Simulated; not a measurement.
# RuSrO2, a composed functional: a self-consistent calculation at fixed positions

Program: an electronic-structure code (development build), plane waves with its own PAW datasets. The cell is a known structure type with other elements put in, at an estimated volume. It was generated, and needn't be a real material.

## Input

Lengths are in Å, energies in eV and positions fractional. Keys for the starting density, mixing and convergence are left out.

```yaml
crystal:
  lattice:
    - [1.586378, 2.747686, 0.0]
    - [-1.586378, 2.747686, 0.0]
    - [0.0, -1.831787, 5.77877]
  atoms:
    - { symbol: Ru, position: [0.5, 0.5, 0.5], spin: 2.0 }
    - { symbol: Sr, position: [0.0, 0.0, 0.0] }
    - { symbol: O, position: [0.235, 0.235, 0.705] }
    - { symbol: O, position: [0.765, 0.765, 0.295] }
kpoints:
  mp_grid: { grid: [4, 4, 2], shift: [0, 0, 0] }
magnetization:
  spin_polarized: true
scf:
  occupations: { method: fermi_dirac, width: 0.0606 }
hamiltonian:
  pseudopotentials: { kind: paw }
  xc:
    exchange: pbe
    correlation: pbe
    exx: { coeff: 0.14, omega: 0.236 }
basis:
  ecutwfc: 420
```

## Result

The hybrid ran on the mesh above. Its free energy and density were then corrected to a 7×7×3 mesh, by adding the change that a PBE run showed between the two meshes.

- Free energy: -10559.7730 eV per cell, -2639.9432 eV per atom (its zero depends on the PAW datasets)
- Valence electrons: 38
- k-points at the start of the run: 14
- Spin: collinear, with every site's spin moment under 0.01 μB

Electrons near each atom are the smooth valence density's integral over a sphere (radii in Å: Ru 1.40, Sr 1.40, O 0.95). The spheres may overlap, only waves up to 11 Å⁻¹ are summed, and the values aren't ionic charges.

| Atom | Electrons |
|---|---|
| Ru 1 | 15.14 |
| Sr 2 | 8.26 |
| O 3 | 5.70 |
| O 4 | 5.70 |

Long-wave Fourier components of the smooth valence density, as its integral over the cell times exp(-iG·r), in electrons:

| h k l | d, Å | Re | Im |
|---|---|---|---|
| 0 0 1 | 5.779 | -9.19 | 0.00 |
| 0 0 2 | 2.889 | 6.21 | 0.00 |
| 1 1 -1 | 2.714 | -3.90 | 0.00 |
| 0 1 0 | 2.714 | -3.91 | 0.00 |
| 1 0 0 | 2.714 | -3.91 | 0.00 |
| 1 1 0 | 2.619 | 4.36 | 0.00 |
| 0 1 -1 | 2.619 | 4.36 | 0.00 |
| 1 0 -1 | 2.619 | 4.36 | 0.00 |
| 1 1 -2 | 2.321 | 17.2 | 0.00 |
| 0 1 1 | 2.321 | 17.2 | 0.00 |
| 1 0 1 | 2.321 | 17.2 | 0.00 |
| 0 1 -2 | 2.154 | -0.96 | 0.00 |
| 1 0 -2 | 2.154 | -0.96 | 0.00 |
| 1 1 1 | 2.154 | -0.96 | 0.00 |

This state isn't known to be the ground state.
